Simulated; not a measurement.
# Ge2P6, HSE06: a self-consistent calculation at fixed positions

Program: an electronic-structure code (development build), plane waves with its own PAW datasets. The cell is a known structure type with other elements put in, then strained and with its atoms displaced. It was generated, and needn't be a real material.

## Input

Lengths are in Å, energies in eV and positions fractional. Keys for the starting density, mixing and convergence are left out.

```yaml
crystal:
  lattice:
    - [3.435454, 1.991496, 3.191853]
    - [-3.343961, 1.856658, 3.177326]
    - [-0.071027, -4.03177, 3.297463]
  atoms:
    - { symbol: Ge, position: [0.265604, 0.279855, 0.263672] }
    - { symbol: Ge, position: [0.730595, 0.732386, 0.735345] }
    - { symbol: P, position: [0.81877, 0.201979, 0.797051] }
    - { symbol: P, position: [0.791648, 0.773688, 0.253109] }
    - { symbol: P, position: [0.262785, 0.782506, 0.803908] }
    - { symbol: P, position: [0.222327, 0.773469, 0.184347] }
    - { symbol: P, position: [0.725641, 0.218817, 0.218847] }
    - { symbol: P, position: [0.220599, 0.20251, 0.736584] }
kpoints:
  mp_grid: { grid: [3, 3, 2], shift: [0, 0, 0] }
magnetization:
  spin_polarized: false
scf:
  occupations: { method: fermi_dirac, width: 0.0181 }
hamiltonian:
  pseudopotentials: { kind: paw }
  xc: hse06
basis:
  ecutwfc: 420
```

## Result

The hybrid ran on the mesh above. Its free energy and density were then corrected to a 4×4×4 mesh, by adding the change that a PBE run showed between the two meshes.

- Free energy: -13126.5572 eV per cell, -1640.8196 eV per atom (its zero depends on the PAW datasets)
- Valence electrons: 58
- k-points at the start of the run: 10
- Spin: not polarised

Electrons near each atom are the smooth valence density's integral over a sphere (radii in Å: Ge 1.40, P 1.39). The spheres may overlap, only waves up to 11 Å⁻¹ are summed, and the values aren't ionic charges.

| Atom | Electrons |
|---|---|
| Ge 1 | 13.07 |
| Ge 2 | 13.00 |
| P 3 | 4.98 |
| P 4 | 4.81 |
| P 5 | 5.25 |
| P 6 | 5.13 |
| P 7 | 4.82 |
| P 8 | 5.09 |

Long-wave Fourier components of the smooth valence density, as its integral over the cell times exp(-iG·r), in electrons:

| h k l | d, Å | Re | Im |
|---|---|---|---|
| 0 0 1 | 5.154 | 1.79 | 0.00 |
| 1 0 0 | 5.059 | 0.17 | -0.39 |
| 0 1 0 | 4.917 | 0.79 | 0.36 |
| 0 1 1 | 3.787 | -15.5 | 2.30 |
| 1 0 1 | 3.752 | -15.5 | -0.25 |
| 1 1 0 | 3.682 | -15.4 | 0.24 |
| 1 0 -1 | 3.483 | 16.3 | -0.89 |
| 1 -1 0 | 3.388 | 16.7 | 1.12 |
| 0 1 -1 | 3.365 | 16.9 | -0.77 |
| 1 1 1 | 3.220 | 12.6 | -0.07 |
| 1 -1 -1 | 2.873 | -3.25 | -0.34 |
| 1 1 -1 | 2.813 | -3.72 | -0.03 |
| 1 -1 1 | 2.791 | -3.85 | 0.31 |
| 0 0 2 | 2.577 | -23.6 | -0.17 |

This state isn't known to be the ground state.
